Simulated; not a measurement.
# P2Pd2Sr, r2SCAN0: a self-consistent calculation at fixed positions

Program: an electronic-structure code (development build), plane waves with its own PAW datasets. The cell is strained, with displaced atoms. It was generated, and needn't be a real material.

## Input

Lengths are in Å, energies in eV and positions fractional. Keys for the starting density, mixing and convergence are left out.

```yaml
crystal:
  lattice:
    - [-0.001364, 4.238571, 0.001683]
    - [4.241582, -0.001364, -0.004059]
    - [2.12476, 2.116674, -4.873204]
  atoms:
    - { symbol: P, position: [0.407829, 0.38626, 0.231703] }
    - { symbol: P, position: [0.631234, 0.620062, 0.754228] }
    - { symbol: Pd, position: [0.756956, 0.244018, 0.496939], spin: 1.0 }
    - { symbol: Pd, position: [0.263134, 0.714981, 0.493756], spin: 1.0 }
    - { symbol: Sr, position: [0.97698, 0.013871, 0.992873] }
kpoints:
  mp_grid: { grid: [3, 3, 2], shift: [0, 0, 0] }
magnetization:
  spin_polarized: true
scf:
  occupations: { method: fermi_dirac }
hamiltonian:
  pseudopotentials: { kind: paw }
  xc: r2scan0
basis:
  ecutwfc: 500
```

## Result

The hybrid ran on the mesh above. Its free energy and density were then corrected to a 5×5×4 mesh, by adding the change that an r2SCAN run showed between the two meshes.

- Free energy: -19046.4665 eV per cell, -3809.2933 eV per atom (its zero depends on the PAW datasets)
- Valence electrons: 56
- k-points at the start of the run: 10
- Spin: collinear, with every site's spin moment under 0.01 μB

Electrons near each atom are the smooth valence density's integral over a sphere (radii in Å: P 1.39, Pd 1.40, Sr 1.40). The spheres may overlap, only waves up to 11 Å⁻¹ are summed, and the values aren't ionic charges.

| Atom | Electrons |
|---|---|
| P 1 | 4.80 |
| P 2 | 4.78 |
| Pd 3 | 17.57 |
| Pd 4 | 17.59 |
| Sr 5 | 8.11 |

Long-wave Fourier components of the smooth valence density, as the integral over the cell of the density times exp(-iG·r), in electrons:

| h k l | d, Å | Re | Im |
|---|---|---|---|
| 0 0 1 | 4.872 | -22.7 | -0.55 |
| 0 1 1 | 3.892 | 4.87 | 0.09 |
| 1 0 0 | 3.888 | 1.31 | 1.43 |
| 0 1 0 | 3.886 | -0.53 | -0.78 |
| 1 0 1 | 3.886 | 2.39 | 1.44 |
| 1 -1 0 | 2.999 | -15.0 | 5.17 |
| 1 1 1 | 2.997 | -15.2 | -2.12 |
| 0 1 2 | 2.581 | 2.97 | -0.31 |
| 1 0 -1 | 2.579 | 5.66 | 0.09 |
| 1 0 2 | 2.577 | 5.17 | 0.81 |
| 0 1 -1 | 2.576 | 6.76 | -0.41 |
| 1 -1 -1 | 2.556 | 23.5 | -3.78 |
| 1 1 2 | 2.554 | 23.7 | 3.06 |
| 1 1 0 | 2.552 | 24.1 | 1.51 |

This state isn't known to be the ground state.
